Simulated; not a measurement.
# Pd2InTb, PBE: a self-consistent calculation at fixed positions

Program: an electronic-structure code (development build), plane waves with its own PAW datasets. The cell is a known structure type with other elements put in, then strained and with its atoms displaced. It was generated, and needn't be a real material.

## Input

Lengths are in Å, energies in eV and positions fractional. Keys for the starting density, mixing and convergence are left out.

```yaml
crystal:
  lattice:
    - [0.026551, 3.464543, 3.346208]
    - [3.324944, 0.037073, 3.335686]
    - [3.323594, 3.452672, 0.038423]
  atoms:
    - { symbol: Pd, position: [0.212874, 0.269801, 0.218426] }
    - { symbol: Pd, position: [0.732344, 0.774234, 0.84632] }
    - { symbol: In, position: [0.995726, 0.061765, 0.014661] }
    - { symbol: Tb, position: [0.536961, 0.494409, 0.501836] }
kpoints:
  mp_grid: { grid: [5, 5, 5], shift: [0.0, 0.5, 0.0] }
magnetization:
  spin_polarized: false
scf:
  occupations: { method: fermi_dirac }
  lower_state_search: "off"
hamiltonian:
  pseudopotentials: { kind: paw }
  xc: pbe
basis:
  ecutwfc: 420
```

## Result

- Free energy: -29484.0924 eV per cell, -7371.0231 eV per atom (its zero depends on the PAW datasets)
- Energy extrapolated to zero smearing: -29483.6691 eV per cell
- Valence electrons: 68
- k-points at the start of the run: 63
- Spin: not polarised

Electrons near each atom are the smooth valence density's integral over a sphere (radii in Å: Pd 1.40, In 1.40, Tb 1.40). The spheres may overlap, only waves up to 11 Å⁻¹ are summed, and the values aren't ionic charges.

| Atom | Electrons |
|---|---|
| Pd 1 | 17.46 |
| Pd 2 | 17.42 |
| In 3 | 11.66 |
| Tb 4 | 17.12 |

Long-wave Fourier components of the smooth valence density, as its integral over the cell times exp(-iG·r), in electrons:

| h k l | d, Å | Re | Im |
|---|---|---|---|
| 1 1 1 | 3.914 | -17.8 | 0.98 |
| 1 0 0 | 3.873 | -2.58 | 3.71 |
| 0 1 0 | 3.858 | -4.91 | -3.99 |
| 0 0 1 | 3.855 | 5.90 | -2.86 |
| 1 0 1 | 3.440 | -2.12 | -2.94 |
| 1 1 0 | 3.321 | -5.09 | -6.24 |
| 0 1 1 | 3.311 | -1.85 | 4.20 |
| 2 1 1 | 2.407 | 30.3 | -6.51 |
| 1 1 2 | 2.394 | 25.5 | -9.51 |
| 1 -1 0 | 2.377 | 32.2 | 5.57 |
| 0 1 -1 | 2.372 | 32.2 | -0.15 |
| 1 2 1 | 2.355 | 28.6 | -10.9 |
| 1 0 -1 | 2.335 | 30.7 | 4.98 |
| 2 1 2 | 2.074 | 9.39 | -1.41 |

This state isn't known to be the ground state.
